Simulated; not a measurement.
# O6W2, r2SCAN0: a self-consistent calculation at fixed positions

Program: an electronic-structure code (development build), plane waves with its own PAW datasets. The cell is strained, with displaced atoms. It was generated, and needn't be a real material.

## Input

Lengths are in Å, energies in eV and positions fractional. Keys for the starting density, mixing and convergence are left out.

```yaml
crystal:
  lattice:
    - [5.66868955, 0.00845496, -0.00131391]
    - [0.00845496, 5.64576292, -0.00442495]
    - [-0.00088531, -0.00298154, 3.82097955]
  atoms:
    - { symbol: O, position: [0.24488131, 0.27064572, 0.48953058] }
    - { symbol: O, position: [0.75475712, 0.74670852, 0.54813469] }
    - { symbol: W, position: [0.24762086, 0.27956877, 0.9058092] }
    - { symbol: W, position: [0.74829779, 0.77083399, 0.09900921] }
    - { symbol: O, position: [0.00945211, 0.98307005, 0.99722404] }
    - { symbol: O, position: [0.48913499, 0.00621037, 0.98887135] }
    - { symbol: O, position: [0.51988922, 0.48710144, 0.98895926] }
    - { symbol: O, position: [0.98772229, 0.4883021, 0.99808768] }
kpoints:
  mp_grid: { grid: [2, 2, 3], shift: [0, 0, 0] }
magnetization:
  spin_polarized: false
scf:
  occupations: { method: fermi_dirac }
hamiltonian:
  pseudopotentials: { kind: paw }
  xc: r2scan0
basis:
  ecutwfc: 500
```

## Result

The hybrid ran on the mesh above. Its free energy and density were then corrected to a 3×3×5 mesh, by adding the change that an r2SCAN run showed between the two meshes.

- Free energy: -24194.1592 eV per cell, -3024.2699 eV per atom (its zero depends on the PAW datasets)
- Valence electrons: 64
- k-points at the start of the run: 8
- Spin: not polarised

Electrons near each atom are the smooth valence density's integral over a sphere (radii in Å: O 0.95, W 1.40). The spheres may overlap, only waves up to 11 Å⁻¹ are summed, and the values aren't ionic charges.

| Atom | Electrons |
|---|---|
| O 1 | 6.06 |
| O 2 | 5.89 |
| W 3 | 13.49 |
| W 4 | 12.87 |
| O 5 | 5.69 |
| O 6 | 5.68 |
| O 7 | 5.71 |
| O 8 | 5.73 |

Long-wave Fourier components of the smooth valence density, as the integral over the cell of the density times exp(-iG·r), in electrons:

| h k l | d, Å | Re | Im |
|---|---|---|---|
| 1 0 0 | 5.669 | 0.40 | 0.44 |
| 0 1 0 | 5.646 | -1.42 | -0.34 |
| 1 1 0 | 4.006 | -27.8 | 2.30 |
| 1 -1 0 | 3.994 | 27.6 | 1.16 |
| 0 0 1 | 3.821 | 24.7 | 1.85 |
| 1 0 -1 | 3.169 | -7.02 | 0.74 |
| 1 0 1 | 3.168 | 6.57 | -0.02 |
| 0 1 -1 | 3.167 | -6.42 | 0.95 |
| 0 1 1 | 3.162 | 7.06 | -1.67 |
| 2 0 0 | 2.834 | -4.60 | -0.67 |
| 0 2 0 | 2.823 | -3.76 | 7.06 |
| 1 1 -1 | 2.767 | -1.85 | 1.24 |
| 1 1 1 | 2.763 | -2.09 | -0.41 |
| 1 -1 1 | 2.762 | 1.86 | 0.19 |

This state isn't known to be the ground state.
